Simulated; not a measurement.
# BeCr, r2SCAN0: a self-consistent calculation at fixed positions

Program: an electronic-structure code (development build), plane waves with its own PAW datasets. The cell is a known structure type with other elements put in, at an estimated volume. It was generated, and needn't be a real material.

## Input

Lengths are in Å, energies in eV and positions fractional. Keys for the starting density, mixing and convergence are left out.

```yaml
crystal:
  lattice:
    - [0.0, 2.048978, 2.048978]
    - [2.048978, 0.0, 2.048978]
    - [2.048978, 2.048978, 0.0]
  atoms:
    - { symbol: Be, position: [0.0, 0.0, 0.0] }
    - { symbol: Cr, position: [0.5, 0.5, 0.5] }
kpoints:
  mp_grid: { grid: [5, 5, 5], shift: [0, 0, 0] }
magnetization:
  spin_polarized: false
scf:
  occupations: { method: fermi_dirac, width: 0.0548 }
hamiltonian:
  pseudopotentials: { kind: paw }
  xc: r2scan0
basis:
  ecutwfc: 500
```

## Result

The hybrid ran on the mesh above. Its free energy and density were then corrected to a 7×7×7 mesh, by adding the change that an r2SCAN run showed between the two meshes.

- Free energy: -3471.9026 eV per cell, -1735.9513 eV per atom (its zero depends on the PAW datasets)
- Valence electrons: 16
- k-points at the start of the run: 10
- Spin: not polarised

Electrons near each atom are the smooth valence density's integral over a sphere (radii in Å: Be 1.31, Cr 1.40). The spheres may overlap, only waves up to 11 Å⁻¹ are summed, and the values aren't ionic charges.

| Atom | Electrons |
|---|---|
| Be 1 | 3.59 |
| Cr 2 | 14.21 |

Long-wave Fourier components of the smooth valence density, as its integral over the cell times exp(-iG·r), in electrons:

| h k l | d, Å | Re | Im |
|---|---|---|---|
| 0 0 1 | 2.366 | -7.45 | 0.00 |
| 0 1 0 | 2.366 | -7.45 | 0.00 |
| 1 0 0 | 2.366 | -7.45 | 0.00 |
| 1 1 1 | 2.366 | -7.45 | 0.00 |
| 0 1 1 | 2.049 | 6.83 | 0.00 |
| 1 0 1 | 2.049 | 6.83 | 0.00 |
| 1 1 0 | 2.049 | 6.83 | 0.00 |
| 0 1 -1 | 1.449 | 4.11 | 0.00 |
| 1 0 -1 | 1.449 | 4.11 | 0.00 |
| 1 1 2 | 1.449 | 4.11 | 0.00 |
| 1 -1 0 | 1.449 | 4.11 | 0.00 |
| 1 2 1 | 1.449 | 4.11 | 0.00 |
| 2 1 1 | 1.449 | 4.11 | 0.00 |
| 0 1 2 | 1.236 | -3.15 | 0.00 |

This state isn't known to be the ground state.
